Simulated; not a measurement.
# O2K2Br6, r2SCAN: a self-consistent calculation at fixed positions

Program: an electronic-structure code (development build), plane waves with its own PAW datasets. The cell is a known structure type with other elements put in, at an estimated volume. It was generated, and needn't be a real material.

## Input

Lengths are in Å, energies in eV and positions fractional. Keys for the starting density, mixing and convergence are left out.

```yaml
crystal:
  lattice:
    - [0.0, 4.020175, 0.0]
    - [8.781346, -2.010088, 0.0]
    - [3.891708, 0.0, -8.8782]
  atoms:
    - { symbol: O, position: [0.731, 0.462, 0.579] }
    - { symbol: O, position: [0.269, 0.538, 0.421] }
    - { symbol: K, position: [0.196, 0.392, 0.6849] }
    - { symbol: K, position: [0.804, 0.608, 0.3151] }
    - { symbol: Br, position: [0.33, 0.66, 0.7505] }
    - { symbol: Br, position: [0.67, 0.34, 0.2495] }
    - { symbol: Br, position: [0.6169, 0.2338, 0.9341] }
    - { symbol: Br, position: [0.3831, 0.7662, 0.0659] }
    - { symbol: Br, position: [0.0479, 0.0958, 0.6497] }
    - { symbol: Br, position: [0.9521, 0.9042, 0.3503] }
kpoints:
  mp_grid: { grid: [5, 3, 2], shift: [0.0, 0.5, 0.0] }
magnetization:
  spin_polarized: false
scf:
  occupations: { method: fermi_dirac }
  lower_state_search: "off"
hamiltonian:
  pseudopotentials: { kind: paw }
  xc: r2scan
basis:
  ecutwfc: 500
```

## Result

- Free energy: -20967.9241 eV per cell, -2096.7924 eV per atom (its zero depends on the PAW datasets)
- Energy extrapolated to zero smearing: -20967.5188 eV per cell
- Valence electrons: 72
- k-points at the start of the run: 16
- Spin: not polarised

Electrons near each atom are the smooth valence density's integral over a sphere (radii in Å: O 0.95, K 1.40, Br 1.40). The spheres may overlap, only waves up to 11 Å⁻¹ are summed, and the values aren't ionic charges.

| Atom | Electrons |
|---|---|
| O 1 | 5.30 |
| O 2 | 5.30 |
| K 3 | 8.18 |
| K 4 | 8.18 |
| Br 5 | 5.79 |
| Br 6 | 5.79 |
| Br 7 | 5.80 |
| Br 8 | 5.80 |
| Br 9 | 5.79 |
| Br 10 | 5.79 |

Long-wave Fourier components of the smooth valence density, as its integral over the cell times exp(-iG·r), in electrons:

| h k l | d, Å | Re | Im |
|---|---|---|---|
| 0 0 1 | 8.878 | -12.6 | 0.00 |
| 0 1 0 | 8.043 | -19.0 | 0.00 |
| 0 1 1 | 7.692 | 20.6 | 0.00 |
| 0 1 -1 | 5.038 | 0.15 | 0.00 |
| 0 1 2 | 4.783 | -1.46 | 0.00 |
| 0 0 2 | 4.439 | -9.08 | 0.00 |
| 0 2 1 | 4.384 | -17.5 | 0.00 |
| 0 2 0 | 4.021 | 2.83 | 0.00 |
| 1 0 0 | 3.900 | 0.81 | 0.00 |
| 1 -1 0 | 3.900 | 0.81 | 0.00 |
| 0 2 2 | 3.846 | 6.84 | 0.00 |
| 1 0 1 | 3.706 | 2.10 | 0.00 |
| 1 -1 -1 | 3.706 | 2.10 | 0.00 |
| 1 0 -1 | 3.449 | -20.3 | 0.00 |

This state isn't known to be the ground state.
